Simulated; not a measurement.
# Sn2S2Ni3, r2SCAN: a self-consistent calculation at fixed positions

Program: an electronic-structure code (development build), plane waves with its own PAW datasets. The cell is strained, with displaced atoms. It was generated, and needn't be a real material.

## Input

Lengths are in Å, energies in eV and positions fractional. Keys for the starting density, mixing and convergence are left out.

```yaml
crystal:
  lattice:
    - [5.373607, 0.132912, -0.012014]
    - [2.747272, 4.730156, 0.001988]
    - [2.659588, 1.606007, 4.433885]
  atoms:
    - { symbol: Sn, position: [0.543412, 0.475865, 0.504811] }
    - { symbol: S, position: [0.214208, 0.214161, 0.206512] }
    - { symbol: S, position: [0.746163, 0.793842, 0.782955] }
    - { symbol: Sn, position: [0.992678, 0.978447, 0.012446] }
    - { symbol: Ni, position: [0.992791, 0.470519, 0.52053], spin: 2.0 }
    - { symbol: Ni, position: [0.503338, 0.031586, 0.473156], spin: 2.0 }
    - { symbol: Ni, position: [0.503283, 0.457663, 0.01232], spin: 2.0 }
kpoints:
  mp_grid: { grid: [4, 4, 4], shift: [0.0, 0.5, 0.5] }
magnetization:
  spin_polarized: true
scf:
  occupations: { method: gaussian, width: 0.0341 }
hamiltonian:
  pseudopotentials: { kind: paw }
  xc: r2scan
basis:
  ecutwfc: 500
```

## Result

- Free energy: -31426.8441 eV per cell, -4489.5492 eV per atom (its zero depends on the PAW datasets)
- Energy extrapolated to zero smearing: -31426.8433 eV per cell
- Valence electrons: 94
- k-points at the start of the run: 32
- Spin: collinear
- Total spin moment of the cell: about 0.3 μB

Electrons near each atom are the smooth valence density's integral over a sphere (radii in Å: Sn 1.40, S 1.32, Ni 1.38). The spheres may overlap, only waves up to 11 Å⁻¹ are summed, and the values aren't ionic charges. The spin moments are the program's own, from other spheres that don't overlap.

| Atom | Electrons | Spin moment, μB |
|---|---|---|
| Sn 1 | 12.26 | 0.01 |
| S 2 | 5.65 | 0.01 |
| S 3 | 5.57 | 0.02 |
| Sn 4 | 12.28 | 0.01 |
| Ni 5 | 18.06 | 0.03 |
| Ni 6 | 18.27 | 0.10 |
| Ni 7 | 18.16 | 0.10 |

Long-wave Fourier components of the smooth valence density, as the integral over the cell of the density times exp(-iG·r), in electrons:

| h k l | d, Å | Re | Im |
|---|---|---|---|
| 1 1 1 | 4.441 | 42.3 | 5.48 |
| 0 0 1 | 4.437 | -13.5 | -2.25 |
| 0 1 0 | 4.401 | -13.1 | -10.3 |
| 1 0 0 | 4.345 | -14.4 | 4.76 |
| 1 1 0 | 3.878 | -2.27 | 3.44 |
| 0 1 1 | 3.815 | -1.81 | 0.13 |
| 1 0 1 | 3.755 | -2.80 | 0.73 |
| 1 2 1 | 2.735 | 5.95 | -10.4 |
| 0 1 -1 | 2.710 | 6.77 | 6.97 |
| 1 1 2 | 2.707 | 4.57 | -0.68 |
| 1 0 -1 | 2.705 | 5.70 | -5.96 |
| 2 1 1 | 2.686 | 4.18 | -0.08 |
| 1 -1 0 | 2.647 | 4.72 | -7.14 |
| 1 2 0 | 2.336 | -12.3 | 5.41 |

This state isn't known to be the ground state.
